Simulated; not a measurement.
# Er2Se4Na2, PBE: a self-consistent calculation at fixed positions

Program: an electronic-structure code (development build), plane waves with its own PAW datasets. The cell is a known structure type with other elements put in, at an estimated volume. It was generated, and needn't be a real material.

## Input

Lengths are in Å, energies in eV and positions fractional. Keys for the starting density, mixing and convergence are left out.

```yaml
crystal:
  lattice:
    - [2.026285, 1.169878, 6.800584]
    - [6.078857, -1.169878, -6.800584]
    - [2.026286, -3.509635, 0.0]
  atoms:
    - { symbol: Er, position: [0.0, 0.0, 0.0], spin: 3.0 }
    - { symbol: Er, position: [0.5, 0.5, 0.0], spin: -3.0 }
    - { symbol: Se, position: [0.01482, 0.24259, 0.25741] }
    - { symbol: Se, position: [0.51482, 0.74259, 0.25741] }
    - { symbol: Se, position: [0.48518, 0.25741, 0.74259] }
    - { symbol: Se, position: [0.98518, 0.75741, 0.74259] }
    - { symbol: Na, position: [0.0, 0.5, 0.5] }
    - { symbol: Na, position: [0.5, 0.0, 0.5] }
kpoints:
  mp_grid: { grid: [3, 3, 5], shift: [0.0, 0.0, 0.0] }
magnetization:
  spin_polarized: true
scf:
  occupations: { method: fermi_dirac }
hamiltonian:
  pseudopotentials: { kind: paw }
  xc: pbe
basis:
  ecutwfc: 420
```

## Result

- Free energy: -49036.3484 eV per cell, -6129.5435 eV per atom (its zero depends on the PAW datasets)
- Energy extrapolated to zero smearing: -49036.2907 eV per cell
- Valence electrons: 126
- k-points at the start of the run: 23
- Spin: collinear
- Total spin moment of the cell: about 0.0 μB

Electrons near each atom are the smooth valence density's integral over a sphere (radii in Å: Er 1.40, Se 1.40, Na 1.40). The spheres may overlap, only waves up to 11 Å⁻¹ are summed, and the values aren't ionic charges. The spin moments are the program's own, from other spheres that don't overlap.

| Atom | Electrons | Spin moment, μB |
|---|---|---|
| Er 1 | 19.89 | 2.73 |
| Er 2 | 19.89 | -2.74 |
| Se 3 | 15.15 | 0.02 |
| Se 4 | 15.15 | -0.02 |
| Se 5 | 15.15 | -0.02 |
| Se 6 | 15.15 | 0.02 |
| Na 7 | 8.25 | 0.00 |
| Na 8 | 8.25 | 0.00 |

Long-wave Fourier components of the smooth valence density, as its integral over the cell times exp(-iG·r), in electrons:

| h k l | d, Å | Re | Im |
|---|---|---|---|
| 1 -1 0 | 6.801 | 31.3 | 0.00 |
| 0 0 1 | 3.459 | 15.1 | 0.00 |
| 0 2 1 | 3.459 | 15.1 | 0.00 |
| 1 1 0 | 3.459 | 15.1 | 0.00 |
| 2 -2 0 | 3.400 | -0.35 | 0.00 |
| 1 -1 -1 | 3.319 | -1.95 | 0.00 |
| 1 1 1 | 3.319 | -1.95 | 0.00 |
| 0 2 0 | 3.319 | -1.94 | 0.00 |
| 1 -1 1 | 2.891 | 83.2 | 0.00 |
| 1 -3 -1 | 2.891 | 83.2 | 0.00 |
| 2 0 0 | 2.891 | 83.2 | 0.00 |
| 2 -2 -1 | 2.661 | 4.58 | 0.00 |
| 2 0 1 | 2.661 | 4.61 | 0.00 |
| 1 -3 0 | 2.661 | 4.61 | 0.00 |

This state isn't known to be the ground state. An open f shell has many self-consistent states, and a run often ends in a higher one.
